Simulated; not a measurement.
# Cu2Ir4S8, PBE: a self-consistent calculation at fixed positions

Program: an electronic-structure code (development build), plane waves with its own PAW datasets. The cell is a slab in vacuum. It was generated, and needn't be a real material.

## Input

Lengths are in Å, energies in eV and positions fractional. Keys for the starting density, mixing and convergence are left out.

```yaml
crystal:
  lattice:
    - [6.800179, 0.0, 0.0]
    - [0.118592, -6.936606, 0.0]
    - [0.0, 0.0, 12.351285]
  atoms:
    - { symbol: Cu, position: [0.445966, 0.439392, 0.374357] }
    - { symbol: Cu, position: [0.447564, 0.958704, 0.161463] }
    - { symbol: Ir, position: [0.963426, 0.195085, 0.258645] }
    - { symbol: Ir, position: [0.685341, 0.444905, 0.062609] }
    - { symbol: Ir, position: [0.959689, 0.691422, 0.273134] }
    - { symbol: Ir, position: [0.20831, 0.434709, 0.05291] }
    - { symbol: S, position: [0.450624, 0.695537, 0.039653] }
    - { symbol: S, position: [0.723007, 0.449207, 0.242203] }
    - { symbol: S, position: [0.437055, 0.200737, 0.04183] }
    - { symbol: S, position: [0.181778, 0.449575, 0.246868] }
    - { symbol: S, position: [0.948886, 0.203626, 0.075109] }
    - { symbol: S, position: [0.716691, 0.960628, 0.277872] }
    - { symbol: S, position: [0.932075, 0.684543, 0.072311] }
    - { symbol: S, position: [0.198187, 0.947012, 0.265233] }
kpoints:
  mp_grid: { grid: [3, 3, 1], shift: [0.0, 0.5, 0.0] }
magnetization:
  spin_polarized: false
scf:
  occupations: { method: fermi_dirac }
  lower_state_search: "off"
hamiltonian:
  pseudopotentials: { kind: paw }
  xc: pbe
basis:
  ecutwfc: 420
```

## Result

- Free energy: -68206.1850 eV per cell, -4871.8704 eV per atom (its zero depends on the PAW datasets)
- Energy extrapolated to zero smearing: -68206.0087 eV per cell
- Valence electrons: 154
- k-points at the start of the run: 5
- Spin: not polarised

Electrons near each atom are the smooth valence density's integral over a sphere (radii in Å: Cu 1.40, Ir 1.40, S 1.32). The spheres may overlap, only waves up to 11 Å⁻¹ are summed, and the values aren't ionic charges.

| Atom | Electrons |
|---|---|
| Cu 1 | 18.07 |
| Cu 2 | 18.85 |
| Ir 3 | 16.20 |
| Ir 4 | 16.11 |
| Ir 5 | 16.01 |
| Ir 6 | 16.00 |
| S 7 | 5.32 |
| S 8 | 5.60 |
| S 9 | 5.51 |
| S 10 | 5.60 |
| S 11 | 5.43 |
| S 12 | 5.35 |
| S 13 | 5.26 |
| S 14 | 5.50 |

Long-wave Fourier components of the smooth valence density, as its integral over the cell times exp(-iG·r), in electrons:

| h k l | d, Å | Re | Im |
|---|---|---|---|
| 0 0 1 | 12.351 | 44.3 | -104 |
| 0 1 0 | 6.937 | -28.2 | -13.8 |
| 1 0 0 | 6.799 | -4.68 | -4.46 |
| 0 0 2 | 6.176 | -19.7 | -22.6 |
| 0 1 1 | 6.048 | -12.2 | 2.24 |
| 0 1 -1 | 6.048 | -1.47 | -12.3 |
| 1 0 1 | 5.956 | -2.79 | -5.78 |
| 1 0 -1 | 5.956 | -2.25 | 3.91 |
| 1 1 0 | 4.898 | -2.25 | 1.13 |
| 1 -1 0 | 4.815 | 2.18 | -1.92 |
| 0 1 2 | 4.612 | -25.2 | -19.6 |
| 0 1 -2 | 4.612 | -25.6 | 3.06 |
| 1 0 2 | 4.571 | -21.8 | -3.53 |
| 1 0 -2 | 4.571 | -23.4 | -8.75 |

This state isn't known to be the ground state.
